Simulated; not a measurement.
# Sr2CuO2Cl2, a composed functional +U: a self-consistent calculation at fixed positions

Program: an electronic-structure code (development build), plane waves with its own PAW datasets. The cell is disordered. It was generated, and needn't be a real material.

## Input

Lengths are in Å, energies in eV and positions fractional. Keys for the starting density, mixing and convergence are left out.

```yaml
crystal:
  lattice:
    - [4.88337, 0.198739, 0.377274]
    - [1.110884, 5.403185, 1.349806]
    - [0.758606, 0.197986, 4.965622]
  atoms:
    - { symbol: Sr, position: [0.228442, 0.867906, 0.228977] }
    - { symbol: Sr, position: [0.194412, 0.466224, 0.870222] }
    - { symbol: Cu, position: [0.652684, 0.770089, 0.622594] }
    - { symbol: O, position: [0.794238, 0.128313, 0.497146] }
    - { symbol: O, position: [0.555885, 0.433766, 0.408056] }
    - { symbol: Cl, position: [0.710114, 0.0816, 0.923405] }
    - { symbol: Cl, position: [0.960661, 0.430752, 0.434287] }
kpoints:
  mp_grid: { grid: [4, 4, 4], shift: [0.5, 0.5, 0.5] }
magnetization:
  spin_polarized: false
scf:
  occupations: { method: methfessel_paxton, width: 0.1577 }
  lower_state_search: "off"
hamiltonian:
  pseudopotentials: { kind: paw }
  xc:
    exchange: { pbe: { weight: 1.0, kappa: 1.154, mu: 0.2405 } }
    correlation: lyp
  hubbard:
    projectors: atomic
    sites: [{ species: Cu, l: d, u: 5.53, j: 0.86 }]
basis:
  ecutwfc: 420
```

## Result

- Free energy: -17071.7707 eV per cell, -2438.8244 eV per atom (its zero depends on the PAW datasets)
- Energy extrapolated to zero smearing: -17071.7711 eV per cell
- Valence electrons: 65
- k-points at the start of the run: 32
- Spin: not polarised

Electrons near each atom are the smooth valence density's integral over a sphere (radii in Å: Sr 1.40, Cu 1.40, O 0.95, Cl 1.28). The spheres may overlap, only waves up to 11 Å⁻¹ are summed, and the values aren't ionic charges.

| Atom | Electrons |
|---|---|
| Sr 1 | 8.14 |
| Sr 2 | 8.13 |
| Cu 3 | 18.46 |
| O 4 | 5.56 |
| O 5 | 5.49 |
| Cl 6 | 6.34 |
| Cl 7 | 6.47 |

Eigenvalues of the Hubbard occupation matrices (for one spin):

- Cu 3 3d: 0.98 0.99 0.99 0.99 1.00

Long-wave Fourier components of the smooth valence density, as the integral over the cell of the density times exp(-iG·r), in electrons:

| h k l | d, Å | Re | Im |
|---|---|---|---|
| 0 1 0 | 5.308 | -1.45 | 9.79 |
| 0 0 1 | 4.727 | -16.6 | 7.18 |
| 1 0 0 | 4.679 | -6.39 | 14.0 |
| 0 1 1 | 4.097 | -3.62 | -7.76 |
| 1 1 0 | 3.913 | -5.37 | -1.44 |
| 1 1 1 | 3.664 | -0.01 | -5.60 |
| 1 0 1 | 3.639 | -5.60 | -22.1 |
| 1 -1 0 | 3.210 | 1.92 | 15.7 |
| 0 1 -1 | 3.148 | 9.07 | -5.92 |
| 1 0 -1 | 3.082 | 15.7 | -10.4 |
| 1 -1 -1 | 2.712 | 6.92 | -12.1 |
| 0 2 0 | 2.654 | -3.93 | 7.65 |
| 1 2 1 | 2.631 | 9.50 | 13.5 |
| 0 2 1 | 2.623 | 13.1 | -11.3 |

This state isn't known to be the ground state.
